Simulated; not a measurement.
# Th4S8, PBE: a self-consistent calculation at fixed positions

Program: an electronic-structure code (development build), plane waves with its own PAW datasets. The cell is disordered. It was generated, and needn't be a real material.

## Input

Lengths are in Å, energies in eV and positions fractional. Keys for the starting density, mixing and convergence are left out.

```yaml
crystal:
  lattice:
    - [7.518639, -0.247932, 0.360607]
    - [-1.03812, 6.582789, 0.101672]
    - [-0.328776, 0.492797, 6.129179]
  atoms:
    - { symbol: Th, position: [0.073302, 0.556143, 0.32818] }
    - { symbol: Th, position: [0.44873, 0.338526, 0.519879] }
    - { symbol: Th, position: [0.168321, 0.02249, 0.962093] }
    - { symbol: Th, position: [0.675264, 0.488383, 0.000179] }
    - { symbol: S, position: [0.895061, 0.771771, 0.648838] }
    - { symbol: S, position: [0.386206, 0.7669, 0.681908] }
    - { symbol: S, position: [0.8819, 0.132303, 0.286291] }
    - { symbol: S, position: [0.506068, 0.764241, 0.266948] }
    - { symbol: S, position: [0.167563, 0.967463, 0.480991] }
    - { symbol: S, position: [0.272287, 0.479404, 0.927008] }
    - { symbol: S, position: [0.644905, 0.986212, 0.529108] }
    - { symbol: S, position: [0.781128, 0.088513, 0.89392] }
kpoints:
  mp_grid: { grid: [3, 3, 3], shift: [0.5, 0.5, 0.0] }
magnetization:
  spin_polarized: false
scf:
  occupations: { method: fermi_dirac }
  lower_state_search: "off"
hamiltonian:
  pseudopotentials: { kind: paw }
  xc: pbe
basis:
  ecutwfc: 420
```

## Result

- Free energy: -60155.7671 eV per cell, -5012.9806 eV per atom (its zero depends on the PAW datasets)
- Energy extrapolated to zero smearing: -60155.6109 eV per cell
- Valence electrons: 96
- k-points at the start of the run: 14
- Spin: not polarised

Electrons near each atom are the smooth valence density's integral over a sphere (radii in Å: Th 1.40, S 1.32). The spheres may overlap, only waves up to 11 Å⁻¹ are summed, and the values aren't ionic charges.

| Atom | Electrons |
|---|---|
| Th 1 | 8.49 |
| Th 2 | 8.51 |
| Th 3 | 8.43 |
| Th 4 | 8.47 |
| S 5 | 5.29 |
| S 6 | 5.32 |
| S 7 | 5.26 |
| S 8 | 5.25 |
| S 9 | 5.37 |
| S 10 | 5.32 |
| S 11 | 5.32 |
| S 12 | 5.17 |

Long-wave Fourier components of the smooth valence density, as its integral over the cell times exp(-iG·r), in electrons:

| h k l | d, Å | Re | Im |
|---|---|---|---|
| 1 0 0 | 7.398 | -1.65 | -4.06 |
| 0 1 0 | 6.512 | 0.83 | 2.96 |
| 0 0 1 | 6.125 | -3.52 | -0.33 |
| 1 -1 0 | 5.418 | 4.52 | -0.56 |
| 1 0 1 | 4.744 | 4.11 | -2.19 |
| 0 1 1 | 4.710 | -5.01 | 1.35 |
| 1 0 -1 | 4.692 | 2.98 | 8.13 |
| 1 1 0 | 4.489 | 9.60 | 2.28 |
| 0 1 -1 | 4.249 | -2.58 | -8.81 |
| 1 -1 -1 | 4.223 | -0.38 | -7.01 |
| 1 -1 1 | 3.911 | 8.76 | 4.84 |
| 1 1 1 | 3.763 | 3.14 | -9.56 |
| 2 0 0 | 3.699 | -2.36 | -3.99 |
| 2 -1 0 | 3.511 | -6.72 | -5.13 |

This state isn't known to be the ground state.
